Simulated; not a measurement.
# SbMn2Na3O6, a composed functional: a self-consistent calculation at fixed positions

Program: an electronic-structure code (development build), plane waves with its own PAW datasets. The cell is a slab in vacuum. It was generated, and needn't be a real material.

## Input

Lengths are in Å, energies in eV and positions fractional. Keys for the starting density, mixing and convergence are left out.

```yaml
crystal:
  lattice:
    - [5.734767, 0.0, 0.0]
    - [1.086772, -5.582772, 0.0]
    - [0.0, 0.0, 21.1854394]
  atoms:
    - { symbol: Sb, position: [0.277847, 0.162254, 0.5133891] }
    - { symbol: Mn, position: [0.717009, 0.19353, 0.59878104] }
    - { symbol: Mn, position: [0.735646, 0.090529, 0.44866658] }
    - { symbol: Na, position: [0.036292, 0.570058, 0.40121896] }
    - { symbol: Na, position: [0.963107, 0.705974, 0.56091803] }
    - { symbol: Na, position: [0.505752, 0.585085, 0.47130295] }
    - { symbol: O, position: [0.885065, 0.325333, 0.50190457] }
    - { symbol: O, position: [0.07509, 0.039966, 0.59750491] }
    - { symbol: O, position: [0.551857, 0.967988, 0.5144064] }
    - { symbol: O, position: [0.421323, 0.251336, 0.42992749] }
    - { symbol: O, position: [0.100184, 0.893882, 0.44397421] }
    - { symbol: O, position: [0.354074, 0.371784, 0.56890066] }
kpoints:
  mp_grid: { grid: [3, 3, 1], shift: [0.5, 0.0, 0.0] }
magnetization:
  spin_polarized: false
scf:
  occupations: { method: gaussian, width: 0.047 }
  lower_state_search: "off"
hamiltonian:
  pseudopotentials: { kind: paw }
  xc: { exchange: r2scan, correlation: pbe }
efield:
  axis: 3
  dipole_correction: true
  amplitude: 0.214
basis:
  ecutwfc: 500
```

## Result

- Free energy: -22174.4748 eV per cell, -1847.8729 eV per atom (its zero depends on the PAW datasets)
- Energy extrapolated to zero smearing: -22174.4742 eV per cell
- Valence electrons: 108
- k-points at the start of the run: 5
- Spin: not polarised

Electrons near each atom are the smooth valence density's integral over a sphere (radii in Å: Sb 1.40, Mn 1.40, Na 1.40, O 0.95). The spheres may overlap, only waves up to 11 Å⁻¹ are summed, and the values aren't ionic charges.

| Atom | Electrons |
|---|---|
| Sb 1 | 14.17 |
| Mn 2 | 13.89 |
| Mn 3 | 14.68 |
| Na 4 | 8.29 |
| Na 5 | 8.26 |
| Na 6 | 8.37 |
| O 7 | 5.58 |
| O 8 | 5.55 |
| O 9 | 5.92 |
| O 10 | 5.72 |
| O 11 | 5.55 |
| O 12 | 5.81 |

Long-wave Fourier components of the smooth valence density, as its integral over the cell times exp(-iG·r), in electrons:

| h k l | d, Å | Re | Im |
|---|---|---|---|
| 0 0 1 | 21.185 | -98.5 | 3.69 |
| 0 0 2 | 10.593 | 73.3 | -4.96 |
| 0 0 3 | 7.062 | -40.6 | 2.68 |
| 1 0 0 | 5.629 | 1.69 | 6.26 |
| 0 1 0 | 5.583 | 15.0 | -26.3 |
| 1 0 1 | 5.440 | -3.03 | -4.75 |
| 1 0 -1 | 5.440 | 2.97 | -5.05 |
| 0 1 1 | 5.399 | -7.27 | 28.2 |
| 0 1 -1 | 5.399 | -20.8 | 19.1 |
| 0 0 4 | 5.296 | 10.1 | 2.48 |
| 1 0 2 | 4.971 | -0.46 | 0.48 |
| 1 0 -2 | 4.971 | -8.04 | 2.30 |
| 0 1 2 | 4.939 | 1.07 | -23.1 |
| 0 1 -2 | 4.939 | 21.7 | -10.4 |

This state isn't known to be the ground state.
